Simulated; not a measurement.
# B4Ga4, a composed functional: a self-consistent calculation at fixed positions

Program: an electronic-structure code (development build), plane waves with its own PAW datasets. The cell is a crystal's, with a point defect. It was generated, and needn't be a real material.

## Input

Lengths are in Å, energies in eV and positions fractional. Keys for the starting density, mixing and convergence are left out.

```yaml
crystal:
  lattice:
    - [3.555953, 0.021226, -0.076146]
    - [1.75126, -4.388002, -0.009605]
    - [0.14385, 0.042729, -6.512043]
  atoms:
    - { symbol: B, position: [0.137363, 0.728218, 0.372759] }
    - { symbol: B, position: [0.14019, 0.728681, 0.876986] }
    - { symbol: Ga, position: [0.890261, 0.2818, 0.127822] }
    - { symbol: B, position: [0.849611, 0.278256, 0.62284] }
    - { symbol: Ga, position: [0.444106, 0.132476, 0.385674] }
    - { symbol: B, position: [0.432481, 0.152215, 0.867329] }
    - { symbol: Ga, position: [0.577608, 0.852267, 0.122681] }
    - { symbol: Ga, position: [0.584301, 0.853152, 0.603491] }
kpoints:
  mp_grid: { grid: [5, 4, 3], shift: [0.0, 0.5, 0.0] }
magnetization:
  spin_polarized: false
scf:
  occupations: { method: fermi_dirac }
  lower_state_search: "off"
hamiltonian:
  pseudopotentials: { kind: paw }
  xc: { exchange: r2scan, correlation: pbe }
basis:
  ecutwfc: 500
```

## Result

- Free energy: -15770.6714 eV per cell, -1971.3339 eV per atom (its zero depends on the PAW datasets)
- Energy extrapolated to zero smearing: -15770.6310 eV per cell
- Valence electrons: 64
- k-points at the start of the run: 30
- Spin: not polarised

Electrons near each atom are the smooth valence density's integral over a sphere (radii in Å: B 1.15, Ga 1.40). The spheres may overlap, only waves up to 11 Å⁻¹ are summed, and the values aren't ionic charges.

| Atom | Electrons |
|---|---|
| B 1 | 2.41 |
| B 2 | 2.22 |
| Ga 3 | 12.16 |
| B 4 | 2.26 |
| Ga 5 | 13.16 |
| B 6 | 2.51 |
| Ga 7 | 12.72 |
| Ga 8 | 12.81 |

Long-wave Fourier components of the smooth valence density, as its integral over the cell times exp(-iG·r), in electrons:

| h k l | d, Å | Re | Im |
|---|---|---|---|
| 0 0 1 | 6.507 | -1.70 | -13.8 |
| 0 1 0 | 4.398 | 18.2 | -0.94 |
| 0 1 -1 | 3.665 | 2.81 | 1.46 |
| 0 1 1 | 3.623 | -14.9 | -4.58 |
| 1 0 0 | 3.308 | -16.9 | 10.3 |
| 1 1 0 | 3.281 | -19.7 | -9.75 |
| 0 0 2 | 3.253 | 3.65 | -15.7 |
| 1 0 1 | 3.004 | 12.4 | 5.66 |
| 1 1 1 | 2.972 | 5.01 | -4.95 |
| 1 0 -1 | 2.897 | 8.33 | 3.55 |
| 1 1 -1 | 2.889 | 11.6 | -10.1 |
| 0 1 -2 | 2.632 | -6.71 | 3.63 |
| 0 1 2 | 2.600 | 11.2 | -0.62 |
| 1 0 2 | 2.374 | 14.0 | 0.62 |

This state isn't known to be the ground state.
